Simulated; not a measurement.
# Fe2V4O8, r2SCAN: a self-consistent calculation at fixed positions

Program: an electronic-structure code (development build), plane waves with its own PAW datasets. The cell is a slab in vacuum. It was generated, and needn't be a real material.

## Input

Lengths are in Å, energies in eV and positions fractional. Keys for the starting density, mixing and convergence are left out.

```yaml
crystal:
  lattice:
    - [8.48641, 0.0, 0.0]
    - [0.054033, 5.999866, 0.0]
    - [0.0, 0.0, 13.232389]
  atoms:
    - { symbol: Fe, position: [0.604139, 0.590943, 0.171337] }
    - { symbol: Fe, position: [0.846248, 0.088042, 0.178888] }
    - { symbol: V, position: [0.229686, 0.826126, 0.174339] }
    - { symbol: V, position: [0.982784, 0.58995, 0.063511] }
    - { symbol: V, position: [0.227264, 0.334245, 0.176804] }
    - { symbol: V, position: [0.48875, 0.10979, 0.068586] }
    - { symbol: O, position: [0.9916, 0.348348, 0.169513] }
    - { symbol: O, position: [0.245041, 0.114833, 0.079833] }
    - { symbol: O, position: [0.994376, 0.831422, 0.17103] }
    - { symbol: O, position: [0.754501, 0.613955, 0.052884] }
    - { symbol: O, position: [0.730394, 0.091482, 0.051424] }
    - { symbol: O, position: [0.469711, 0.308692, 0.177136] }
    - { symbol: O, position: [0.217002, 0.592564, 0.068409] }
    - { symbol: O, position: [0.462949, 0.867027, 0.177032] }
kpoints:
  mp_grid: { grid: [2, 3, 1], shift: [0.0, 0.5, 0.0] }
magnetization:
  spin_polarized: false
scf:
  occupations: { method: gaussian, width: 0.0865 }
  lower_state_search: "off"
hamiltonian:
  pseudopotentials: { kind: paw }
  xc: r2scan
basis:
  ecutwfc: 500
```

## Result

- Free energy: -25177.4990 eV per cell, -1798.3928 eV per atom (its zero depends on the PAW datasets)
- Energy extrapolated to zero smearing: -25177.4576 eV per cell
- Valence electrons: 132
- k-points at the start of the run: 4
- Spin: not polarised

Electrons near each atom are the smooth valence density's integral over a sphere (radii in Å: Fe 1.40, V 1.40, O 0.95). The spheres may overlap, only waves up to 11 Å⁻¹ are summed, and the values aren't ionic charges.

| Atom | Electrons |
|---|---|
| Fe 1 | 15.29 |
| Fe 2 | 15.48 |
| V 3 | 12.29 |
| V 4 | 12.31 |
| V 5 | 12.49 |
| V 6 | 12.28 |
| O 7 | 5.64 |
| O 8 | 5.67 |
| O 9 | 5.64 |
| O 10 | 5.54 |
| O 11 | 5.52 |
| O 12 | 5.66 |
| O 13 | 5.64 |
| O 14 | 5.63 |

Long-wave Fourier components of the smooth valence density, as the integral over the cell of the density times exp(-iG·r), in electrons:

| h k l | d, Å | Re | Im |
|---|---|---|---|
| 0 0 1 | 13.232 | 81.4 | -90.7 |
| 1 0 0 | 8.486 | 0.88 | -3.38 |
| 1 0 1 | 7.143 | -3.86 | -0.59 |
| 1 0 -1 | 7.143 | 5.63 | -0.37 |
| 0 0 2 | 6.616 | -12.6 | -94.2 |
| 0 1 0 | 6.000 | 0.06 | -1.31 |
| 0 1 1 | 5.464 | -2.33 | -1.58 |
| 0 1 -1 | 5.464 | 0.27 | 0.68 |
| 1 0 2 | 5.218 | -3.56 | 4.40 |
| 1 0 -2 | 5.218 | 5.40 | 4.90 |
| 1 1 0 | 4.920 | -5.38 | 6.21 |
| 1 -1 0 | 4.878 | -4.08 | -2.60 |
| 1 1 1 | 4.612 | -12.1 | 3.07 |
| 1 1 -1 | 4.612 | -11.0 | 12.9 |

This state isn't known to be the ground state. Spin polarisation was switched off, and a magnetic state may lie much lower.
